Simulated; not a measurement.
# Hg2Pr2, PBEsol with spin-orbit coupling: a self-consistent calculation at fixed positions

Program: an electronic-structure code (development build), plane waves with its own PAW datasets. The cell is a known structure type with other elements put in, at an estimated volume. It was generated, and needn't be a real material.

## Input

Lengths are in Å, energies in eV and positions fractional. Keys for the starting density, mixing and convergence are left out.

```yaml
crystal:
  lattice:
    - [6.52488446, 0.0, 0.0]
    - [0.0, 6.52488446, 0.0]
    - [0.0, 0.0, 5.29869839]
  atoms:
    - { symbol: Hg, position: [0.5, 0.5, 0.0] }
    - { symbol: Hg, position: [0.0, 0.0, 0.0] }
    - { symbol: Pr, position: [0.0, 0.5, 0.5], spin: 2, spin_axis: [0.0, 0.0, 1.0] }
    - { symbol: Pr, position: [0.5, 0.0, 0.5], spin: 2, spin_axis: [0.0, 0.0, 1.0] }
kpoints:
  mp_grid: { grid: [3, 3, 4], shift: [0.5, 0.5, 0.0] }
magnetization:
  noncollinear: true
  spin_orbit: true
scf:
  occupations: { method: gaussian, width: 0.0251 }
hamiltonian:
  pseudopotentials: { kind: paw_fr }
  xc: pbesol
basis:
  ecutwfc: 420
```

## Result

- Free energy: -41108.0766 eV per cell, -10277.0192 eV per atom (its zero depends on the PAW datasets)
- Energy extrapolated to zero smearing: -41108.0729 eV per cell
- Valence electrons: 66
- k-points at the start of the run: 36 (the crystal's symmetry wasn't imposed)
- Spin: spinor wavefunctions
- Total spin moment of the cell: about (0.0, 0.0, 5.8) μB

Electrons near each atom are the smooth valence density's integral over a sphere (radii in Å: Hg 1.40, Pr 1.40). The spheres may overlap, only waves up to 11 Å⁻¹ are summed, and the values aren't ionic charges. The spin moments are the program's own, under a smooth weight round each atom that overlaps its neighbours', so an atom can show some of a neighbour's spin and they needn't add up to the total.

| Atom | Electrons | Spin moment (x, y, z), μB |
|---|---|---|
| Hg 1 | 18.43 | 0.00, 0.00, 0.01 |
| Hg 2 | 18.43 | 0.00, 0.00, 0.01 |
| Pr 3 | 10.30 | 0.00, 0.00, 2.33 |
| Pr 4 | 10.30 | 0.00, 0.01, 2.33 |

Long-wave Fourier components of the smooth valence density, as the integral over the cell of the density times exp(-iG·r), in electrons:

| h k l | d, Å | Re | Im |
|---|---|---|---|
| 0 0 1 | 5.299 | 15.3 | 0.00 |
| 1 1 0 | 4.614 | 15.4 | 0.00 |
| 1 -1 0 | 4.614 | 15.4 | 0.00 |
| 1 1 1 | 3.480 | 41.4 | 0.00 |
| 1 1 -1 | 3.480 | 41.4 | 0.00 |
| 1 -1 1 | 3.480 | 41.4 | 0.00 |
| 1 -1 -1 | 3.480 | 41.4 | 0.00 |
| 0 2 0 | 3.262 | 39.2 | 0.00 |
| 2 0 0 | 3.262 | 39.2 | 0.00 |
| 0 2 1 | 2.778 | 12.8 | 0.00 |
| 0 2 -1 | 2.778 | 12.8 | 0.00 |
| 2 0 1 | 2.778 | 12.8 | 0.00 |
| 2 0 -1 | 2.778 | 12.8 | 0.00 |
| 0 0 2 | 2.649 | 32.0 | 0.00 |

This state isn't known to be the ground state. An open f shell has many self-consistent states, and a run often ends in a higher one.
